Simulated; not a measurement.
# Se2YbTl, LDA: a self-consistent calculation at fixed positions

Program: an electronic-structure code (development build), plane waves with its own PAW datasets. The cell is a known structure type with other elements put in, at an estimated volume. It was generated, and needn't be a real material.

## Input

Lengths are in Å, energies in eV and positions fractional. Keys for the starting density, mixing and convergence are left out.

```yaml
crystal:
  lattice:
    - [4.119762, 0.0, 0.0]
    - [-2.059881, 3.56782, 0.0]
    - [0.0, -2.378544, 7.347694]
  atoms:
    - { symbol: Se, position: [0.2351, 0.4702, 0.7053] }
    - { symbol: Se, position: [0.7649, 0.5298, 0.2947] }
    - { symbol: Yb, position: [0.5, 0.0, 0.5] }
    - { symbol: Tl, position: [0.0, 0.0, 0.0] }
kpoints:
  mp_grid: { grid: [5, 5, 3], shift: [0.0, 0.5, 0.0] }
magnetization:
  spin_polarized: false
scf:
  occupations: { method: gaussian, width: 0.0773 }
  lower_state_search: "off"
hamiltonian:
  pseudopotentials: { kind: paw }
  xc: lda
basis:
  ecutwfc: 420
```

## Result

- Free energy: -35478.3886 eV per cell, -8869.5972 eV per atom (its zero depends on the PAW datasets)
- Energy extrapolated to zero smearing: -35478.3790 eV per cell
- Valence electrons: 69
- k-points at the start of the run: 24
- Spin: not polarised

Electrons near each atom are the smooth valence density's integral over a sphere (radii in Å: Se 1.40, Yb 1.40, Tl 1.40). The spheres may overlap, only waves up to 11 Å⁻¹ are summed, and the values aren't ionic charges.

| Atom | Electrons |
|---|---|
| Se 1 | 15.06 |
| Se 2 | 15.06 |
| Yb 3 | 22.08 |
| Tl 4 | 11.22 |

Long-wave Fourier components of the smooth valence density, as its integral over the cell times exp(-iG·r), in electrons:

| h k l | d, Å | Re | Im |
|---|---|---|---|
| 0 0 1 | 7.348 | -18.9 | 0.00 |
| 0 0 2 | 3.674 | 5.76 | 0.00 |
| 0 1 -1 | 3.522 | -7.54 | 0.00 |
| 1 0 0 | 3.522 | -7.54 | 0.00 |
| 1 -1 0 | 3.522 | -7.54 | 0.00 |
| 0 1 0 | 3.394 | 2.22 | 0.00 |
| 1 0 -1 | 3.394 | 2.21 | 0.00 |
| 1 -1 1 | 3.394 | 2.21 | 0.00 |
| 0 1 -2 | 2.995 | 43.6 | 0.00 |
| 1 0 1 | 2.995 | 43.6 | 0.00 |
| 1 -1 -1 | 2.995 | 43.6 | 0.00 |
| 0 1 1 | 2.773 | 0.05 | 0.00 |
| 1 0 -2 | 2.773 | 0.05 | 0.00 |
| 1 -1 2 | 2.773 | 0.05 | 0.00 |

This state isn't known to be the ground state.
